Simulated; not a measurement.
# S4P, a composed functional: a self-consistent calculation at fixed positions

Program: an electronic-structure code (development build), plane waves with its own PAW datasets. The cell is a crystal's, with a point defect. It was generated, and needn't be a real material.

## Input

Lengths are in Å, energies in eV and positions fractional. Keys for the starting density, mixing and convergence are left out.

```yaml
crystal:
  lattice:
    - [-0.060645, 5.287627, -0.129611]
    - [5.585269, -0.064688, 0.023573]
    - [2.743285, 2.723058, -4.603694]
  atoms:
    - { symbol: S, position: [0.384844, 0.300818, 0.755003] }
    - { symbol: S, position: [0.824317, 0.954964, 0.769466] }
    - { symbol: S, position: [0.608384, 0.082979, 0.253029] }
    - { symbol: S, position: [0.202736, 0.668749, 0.239501] }
    - { symbol: P, position: [0.017271, 0.014456, 0.984005] }
kpoints:
  mp_grid: { grid: [4, 4, 4], shift: [0.5, 0.5, 0.0] }
magnetization:
  spin_polarized: false
scf:
  occupations: { method: fermi_dirac }
  lower_state_search: "off"
hamiltonian:
  pseudopotentials: { kind: paw }
  xc:
    exchange: { pbe: { weight: 1.0, kappa: 1.28, mu: 0.1817 } }
    correlation: lda
basis:
  ecutwfc: 420
```

## Result

- Free energy: -4416.2184 eV per cell, -883.2437 eV per atom (its zero depends on the PAW datasets)
- Energy extrapolated to zero smearing: -4416.1144 eV per cell
- Valence electrons: 29
- k-points at the start of the run: 32
- Spin: not polarised

Electrons near each atom are the smooth valence density's integral over a sphere (radii in Å: S 1.32, P 1.39). The spheres may overlap, only waves up to 11 Å⁻¹ are summed, and the values aren't ionic charges.

| Atom | Electrons |
|---|---|
| S 1 | 5.45 |
| S 2 | 5.16 |
| S 3 | 5.10 |
| S 4 | 4.93 |
| P 5 | 5.24 |

Long-wave Fourier components of the smooth valence density, as its integral over the cell times exp(-iG·r), in electrons:

| h k l | d, Å | Re | Im |
|---|---|---|---|
| 0 1 0 | 4.774 | 7.47 | -1.62 |
| 0 1 1 | 4.742 | 7.81 | 1.32 |
| 1 0 1 | 4.667 | 1.12 | 0.82 |
| 0 0 1 | 4.546 | 3.90 | 0.33 |
| 1 0 0 | 4.473 | -0.26 | -0.77 |
| 1 -1 0 | 3.881 | 0.99 | 2.12 |
| 1 1 1 | 3.794 | 1.77 | -1.57 |
| 1 -1 1 | 3.014 | 2.31 | 9.40 |
| 1 1 2 | 2.957 | 0.84 | -8.98 |
| 1 -1 -1 | 2.894 | 1.34 | -8.54 |
| 1 1 0 | 2.871 | 1.71 | 8.18 |
| 0 2 1 | 2.792 | -4.62 | -0.10 |
| 1 0 2 | 2.686 | 2.13 | 0.37 |
| 0 1 -1 | 2.672 | -0.95 | -0.77 |

This state isn't known to be the ground state.
